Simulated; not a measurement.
# GeAuSc, LDA with spin-orbit coupling: a self-consistent calculation at fixed positions

Program: an electronic-structure code (development build), plane waves with its own PAW datasets. The cell is a known structure type with other elements put in, at an estimated volume. It was generated, and needn't be a real material.

## Input

Lengths are in Å, energies in eV and positions fractional. Keys for the starting density, mixing and convergence are left out.

```yaml
crystal:
  lattice:
    - [0.0, 3.111162, 3.111162]
    - [3.111162, 0.0, 3.111162]
    - [3.111162, 3.111162, 0.0]
  atoms:
    - { symbol: Ge, position: [0.0, 0.0, 0.0] }
    - { symbol: Au, position: [0.75, 0.75, 0.75] }
    - { symbol: Sc, position: [0.5, 0.5, 0.5] }
kpoints:
  mp_grid: { grid: [5, 5, 5], shift: [0.0, 0.0, 0.0] }
magnetization:
  noncollinear: true
  spin_orbit: true
scf:
  occupations: { method: gaussian, width: 0.2988 }
hamiltonian:
  pseudopotentials: { kind: paw_fr }
  xc: lda
basis:
  ecutwfc: 420
```

## Result

- Free energy: -19208.2395 eV per cell, -6402.7465 eV per atom (its zero depends on the PAW datasets)
- Energy extrapolated to zero smearing: -19208.2339 eV per cell
- Valence electrons: 44
- k-points at the start of the run: 10
- Spin: spinor wavefunctions, with every site's spin moment under 0.01 μB

Electrons near each atom are the smooth valence density's integral over a sphere (radii in Å: Ge 1.40, Au 1.40, Sc 1.40). The spheres may overlap, only waves up to 11 Å⁻¹ are summed, and the values aren't ionic charges.

| Atom | Electrons |
|---|---|
| Ge 1 | 12.98 |
| Au 2 | 18.08 |
| Sc 3 | 9.68 |

Long-wave Fourier components of the smooth valence density, as the integral over the cell of the density times exp(-iG·r), in electrons:

| h k l | d, Å | Re | Im |
|---|---|---|---|
| 0 0 1 | 3.592 | 3.39 | 13.4 |
| 0 1 0 | 3.592 | 3.39 | 13.4 |
| 1 0 0 | 3.592 | 3.39 | 13.4 |
| 1 1 1 | 3.592 | 3.39 | -13.4 |
| 0 1 1 | 3.111 | 4.33 | 0.00 |
| 1 0 1 | 3.111 | 4.33 | 0.00 |
| 1 1 0 | 3.111 | 4.33 | 0.00 |
| 0 1 -1 | 2.200 | 20.5 | 0.00 |
| 1 0 -1 | 2.200 | 20.5 | 0.00 |
| 1 1 2 | 2.200 | 20.5 | 0.00 |
| 1 2 1 | 2.200 | 20.5 | 0.00 |
| 1 -1 0 | 2.200 | 20.5 | 0.00 |
| 2 1 1 | 2.200 | 20.5 | 0.00 |
| 1 1 -1 | 1.876 | 3.19 | 6.11 |

This state isn't known to be the ground state.
